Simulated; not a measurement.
# Ge2Pd2Ce2, PBE: a self-consistent calculation at fixed positions

Program: an electronic-structure code (development build), plane waves with its own PAW datasets. The cell is a known structure type with other elements put in, at an estimated volume. It was generated, and needn't be a real material.

## Input

Lengths are in Å, energies in eV and positions fractional. Keys for the starting density, mixing and convergence are left out.

```yaml
crystal:
  lattice:
    - [2.15592, 3.734159, 0.0]
    - [-2.15592, 3.734159, 0.0]
    - [0.0, 0.0, 7.671851]
  atoms:
    - { symbol: Ge, position: [0.3333, 0.3334, 0.2289] }
    - { symbol: Ge, position: [0.6666, 0.6667, 0.7289] }
    - { symbol: Pd, position: [0.3333, 0.3334, 0.77] }
    - { symbol: Pd, position: [0.6666, 0.6667, 0.27] }
    - { symbol: Ce, position: [0.0, 0.0, 0.0042] }
    - { symbol: Ce, position: [0.0, 0.0, 0.5042] }
kpoints:
  mp_grid: { grid: [5, 5, 3], shift: [0.0, 0.0, 0.0] }
magnetization:
  spin_polarized: false
scf:
  occupations: { method: fermi_dirac }
  lower_state_search: "off"
hamiltonian:
  pseudopotentials: { kind: paw }
  xc: pbe
basis:
  ecutwfc: 420
```

## Result

- Free energy: -35692.2305 eV per cell, -5948.7051 eV per atom (its zero depends on the PAW datasets)
- Energy extrapolated to zero smearing: -35692.1113 eV per cell
- Valence electrons: 88
- k-points at the start of the run: 24
- Spin: not polarised

Electrons near each atom are the smooth valence density's integral over a sphere (radii in Å: Ge 1.40, Pd 1.40, Ce 1.40). The spheres may overlap, only waves up to 11 Å⁻¹ are summed, and the values aren't ionic charges.

| Atom | Electrons |
|---|---|
| Ge 1 | 13.19 |
| Ge 2 | 13.19 |
| Pd 3 | 17.52 |
| Pd 4 | 17.52 |
| Ce 5 | 9.34 |
| Ce 6 | 9.34 |

Long-wave Fourier components of the smooth valence density, as the integral over the cell of the density times exp(-iG·r), in electrons:

| h k l | d, Å | Re | Im |
|---|---|---|---|
| 0 0 2 | 3.836 | -34.8 | 0.29 |
| 0 1 0 | 3.734 | -11.9 | 0.01 |
| 1 0 0 | 3.734 | -11.9 | -0.01 |
| 1 1 0 | 3.734 | -11.9 | 0.00 |
| 0 1 1 | 3.358 | 4.01 | -5.15 |
| 0 1 -1 | 3.358 | -4.01 | -5.15 |
| 1 0 1 | 3.358 | 4.01 | -5.15 |
| 1 0 -1 | 3.358 | -4.01 | -5.15 |
| 1 1 1 | 3.358 | -4.01 | 5.15 |
| 1 1 -1 | 3.358 | 4.01 | 5.15 |
| 0 1 2 | 2.676 | 26.2 | -0.62 |
| 0 1 -2 | 2.676 | 26.2 | 0.61 |
| 1 0 2 | 2.676 | 26.2 | -0.61 |
| 1 0 -2 | 2.676 | 26.2 | 0.62 |

This state isn't known to be the ground state. Spin polarisation was switched off, and a magnetic state may lie much lower.
